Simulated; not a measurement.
# Cu2Ca2O4, LDA: a self-consistent calculation at fixed positions

Program: an electronic-structure code (development build), plane waves with its own PAW datasets. The cell is a known structure type with other elements put in, at an estimated volume. It was generated, and needn't be a real material.

## Input

Lengths are in Å, energies in eV and positions fractional. Keys for the starting density, mixing and convergence are left out.

```yaml
crystal:
  lattice:
    - [3.41150097, 0.0, 0.0]
    - [-1.70575048, 2.9544487, 0.0]
    - [0.0, 0.0, 12.04363042]
  atoms:
    - { symbol: Cu, position: [0.3333, 0.6667, 0.25], spin: 1, spin_axis: [1.0, 0.0, 0.0] }
    - { symbol: Cu, position: [0.6666, 0.3333, 0.75], spin: 1, spin_axis: [1.0, 0.0, 0.0] }
    - { symbol: Ca, position: [0.0, 0.0, 0.0] }
    - { symbol: Ca, position: [0.0, 0.0, 0.5] }
    - { symbol: O, position: [0.3333, 0.6667, 0.08984] }
    - { symbol: O, position: [0.6666, 0.3333, 0.58984] }
    - { symbol: O, position: [0.3333, 0.6667, 0.41016] }
    - { symbol: O, position: [0.6667, 0.3334, 0.91016] }
kpoints:
  mp_grid: { grid: [6, 6, 2], shift: [0.0, 0.0, 0.0] }
magnetization:
  noncollinear: true
  spin_orbit: false
scf:
  occupations: { method: fermi_dirac }
hamiltonian:
  pseudopotentials: { kind: paw }
  xc: lda
basis:
  ecutwfc: 420
```

## Result

The moments were held by a constraint that the input above leaves out: spin_locking {"lock_directions": true}.

- Free energy: -18879.3419 eV per cell, -2359.9177 eV per atom (its zero depends on the PAW datasets)
- Energy extrapolated to zero smearing: -18879.2123 eV per cell
- Valence electrons: 82
- k-points at the start of the run: 40
- Spin: spinor wavefunctions
- Total spin moment of the cell: about (1.7, 0.0, 0.0) μB

Electrons near each atom are the smooth valence density's integral over a sphere (radii in Å: Cu 1.40, Ca 1.40, O 0.95). The spheres may overlap, only waves up to 11 Å⁻¹ are summed, and the values aren't ionic charges. The spin moments are the program's own, under a smooth weight round each atom that overlaps its neighbours', so an atom can show some of a neighbour's spin and they needn't add up to the total.

| Atom | Electrons | Spin moment (x, y, z), μB |
|---|---|---|
| Cu 1 | 18.45 | 0.33, 0.00, 0.00 |
| Cu 2 | 18.45 | 0.33, 0.00, 0.00 |
| Ca 3 | 8.92 | 0.03, 0.00, 0.00 |
| Ca 4 | 8.92 | 0.03, 0.00, 0.00 |
| O 5 | 5.58 | 0.27, 0.00, 0.00 |
| O 6 | 5.58 | 0.27, 0.00, 0.00 |
| O 7 | 5.58 | 0.27, 0.00, 0.00 |
| O 8 | 5.58 | 0.27, 0.00, 0.00 |

Long-wave Fourier components of the smooth valence density, as the integral over the cell of the density times exp(-iG·r), in electrons:

| h k l | d, Å | Re | Im |
|---|---|---|---|
| 0 0 2 | 6.022 | -8.58 | 0.00 |
| 0 0 4 | 3.011 | 28.9 | 0.00 |
| 0 1 0 | 2.954 | -12.0 | 0.00 |
| 1 0 0 | 2.954 | -12.0 | -0.01 |
| 1 -1 0 | 2.954 | -12.0 | -0.01 |
| 0 1 1 | 2.869 | 32.5 | 0.00 |
| 0 1 -1 | 2.869 | -32.5 | 0.00 |
| 1 0 1 | 2.869 | -32.5 | -0.01 |
| 1 0 -1 | 2.869 | 32.5 | 0.01 |
| 1 -1 1 | 2.869 | 32.5 | 0.01 |
| 1 -1 -1 | 2.869 | -32.5 | -0.01 |
| 0 1 2 | 2.652 | 20.3 | 0.00 |
| 0 1 -2 | 2.652 | 20.3 | 0.00 |
| 1 0 2 | 2.652 | 20.3 | 0.01 |
